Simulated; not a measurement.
# O6Sr2CuTe, r2SCAN: a self-consistent calculation at fixed positions

Program: an electronic-structure code (development build), plane waves with its own PAW datasets. The cell is a slab in vacuum. It was generated, and needn't be a real material.

## Input

Lengths are in Å, energies in eV and positions fractional. Keys for the starting density, mixing and convergence are left out.

```yaml
crystal:
  lattice:
    - [5.590091, 0.0, 0.0]
    - [2.834592, 9.486313, 0.0]
    - [0.0, 0.0, 19.23983029]
  atoms:
    - { symbol: O, position: [0.303822, 0.885116, 0.48489864] }
    - { symbol: O, position: [0.527293, 0.613812, 0.55303266] }
    - { symbol: O, position: [0.001022, 0.66786, 0.54097941] }
    - { symbol: O, position: [0.785242, 0.930886, 0.47403433] }
    - { symbol: O, position: [0.973876, 0.155526, 0.55820816] }
    - { symbol: O, position: [0.338572, 0.391929, 0.46768333] }
    - { symbol: Sr, position: [0.478485, 0.144863, 0.54831832] }
    - { symbol: Sr, position: [0.837962, 0.410122, 0.47728132] }
    - { symbol: Cu, position: [0.009238, 0.040785, 0.44179184] }
    - { symbol: Te, position: [0.659801, 0.780026, 0.51489281] }
kpoints:
  mp_grid: { grid: [4, 2, 1], shift: [0.5, 0.0, 0.0] }
magnetization:
  spin_polarized: false
scf:
  occupations: { method: fermi_dirac }
  lower_state_search: "off"
hamiltonian:
  pseudopotentials: { kind: paw }
  xc: r2scan
efield:
  axis: 3
  dipole_correction: true
  amplitude: -0.232
basis:
  ecutwfc: 500
```

## Result

- Free energy: -24137.1554 eV per cell, -2413.7155 eV per atom (its zero depends on the PAW datasets)
- Energy extrapolated to zero smearing: -24137.0201 eV per cell
- Valence electrons: 91
- k-points at the start of the run: 4
- Spin: not polarised

Electrons near each atom are the smooth valence density's integral over a sphere (radii in Å: O 0.95, Sr 1.40, Cu 1.40, Te 1.40). The spheres may overlap, only waves up to 11 Å⁻¹ are summed, and the values aren't ionic charges.

| Atom | Electrons |
|---|---|
| O 1 | 5.51 |
| O 2 | 5.43 |
| O 3 | 5.45 |
| O 4 | 5.63 |
| O 5 | 5.42 |
| O 6 | 5.39 |
| Sr 7 | 7.91 |
| Sr 8 | 7.91 |
| Cu 9 | 18.18 |
| Te 10 | 14.25 |

Long-wave Fourier components of the smooth valence density, as its integral over the cell times exp(-iG·r), in electrons:

| h k l | d, Å | Re | Im |
|---|---|---|---|
| 0 0 1 | 19.240 | -87.0 | -0.73 |
| 0 0 2 | 9.620 | 75.5 | 1.53 |
| 0 1 0 | 9.486 | 19.4 | 5.06 |
| 0 1 1 | 8.508 | -20.6 | -10.5 |
| 0 1 -1 | 8.508 | -15.7 | -0.69 |
| 0 1 2 | 6.755 | 19.2 | 16.0 |
| 0 1 -2 | 6.755 | 9.75 | -2.04 |
| 0 0 3 | 6.413 | -58.8 | -2.42 |
| 1 1 0 | 5.368 | 4.52 | -9.73 |
| 1 0 0 | 5.356 | 9.03 | 11.9 |
| 0 1 3 | 5.313 | -15.8 | -20.6 |
| 0 1 -3 | 5.313 | -2.56 | 2.90 |
| 1 1 1 | 5.171 | -3.96 | 2.98 |
| 1 1 -1 | 5.171 | -2.96 | 15.5 |

This state isn't known to be the ground state.
